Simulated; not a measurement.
# SbY, r2SCAN: a self-consistent calculation at fixed positions

Program: an electronic-structure code (development build), plane waves with its own PAW datasets. The cell matches entry 1539216 of the Crystallography Open Database, at 0.997 times its volume per atom.

## Input

Lengths are in Å, energies in eV and positions fractional. Keys for the starting density, mixing and convergence are left out.

```yaml
crystal:
  lattice:
    - [0.0, 3.07873826, 3.07873826]
    - [3.07873826, 0.0, 3.07873826]
    - [3.07873826, 3.07873826, 0.0]
  atoms:
    - { symbol: Sb, position: [0.0, 0.0, 0.0] }
    - { symbol: "Y", position: [0.5, 0.5, 0.5] }
kpoints:
  mp_grid: { grid: [5, 5, 5], shift: [0.0, 0.0, 0.0] }
magnetization:
  spin_polarized: false
scf:
  occupations: { method: fermi_dirac }
  lower_state_search: "off"
hamiltonian:
  pseudopotentials: { kind: paw }
  xc: r2scan
basis:
  ecutwfc: 500
```

## Result

- Free energy: -10361.6580 eV per cell, -5180.8290 eV per atom (its zero depends on the PAW datasets)
- Energy extrapolated to zero smearing: -10361.6529 eV per cell
- Valence electrons: 26
- k-points at the start of the run: 10
- Spin: not polarised

Electrons near each atom are the smooth valence density's integral over a sphere (radii in Å: Sb 1.40, Y 1.40). The spheres may overlap, only waves up to 11 Å⁻¹ are summed, and the values aren't ionic charges.

| Atom | Electrons |
|---|---|
| Sb 1 | 13.37 |
| Y 2 | 8.80 |

Long-wave Fourier components of the smooth valence density, as its integral over the cell times exp(-iG·r), in electrons:

| h k l | d, Å | Re | Im |
|---|---|---|---|
| 0 0 1 | 3.555 | 4.02 | 0.00 |
| 0 1 0 | 3.555 | 4.02 | 0.00 |
| 1 0 0 | 3.555 | 4.02 | 0.00 |
| 1 1 1 | 3.555 | 4.02 | 0.00 |
| 0 1 1 | 3.079 | 14.5 | 0.00 |
| 1 0 1 | 3.079 | 14.5 | 0.00 |
| 1 1 0 | 3.079 | 14.5 | 0.00 |
| 0 1 -1 | 2.177 | 9.75 | 0.00 |
| 1 0 -1 | 2.177 | 9.75 | 0.00 |
| 1 1 2 | 2.177 | 9.75 | 0.00 |
| 1 2 1 | 2.177 | 9.75 | 0.00 |
| 1 -1 0 | 2.177 | 9.75 | 0.00 |
| 2 1 1 | 2.177 | 9.75 | 0.00 |
| 0 1 2 | 1.857 | 2.79 | 0.00 |

This state isn't known to be the ground state.
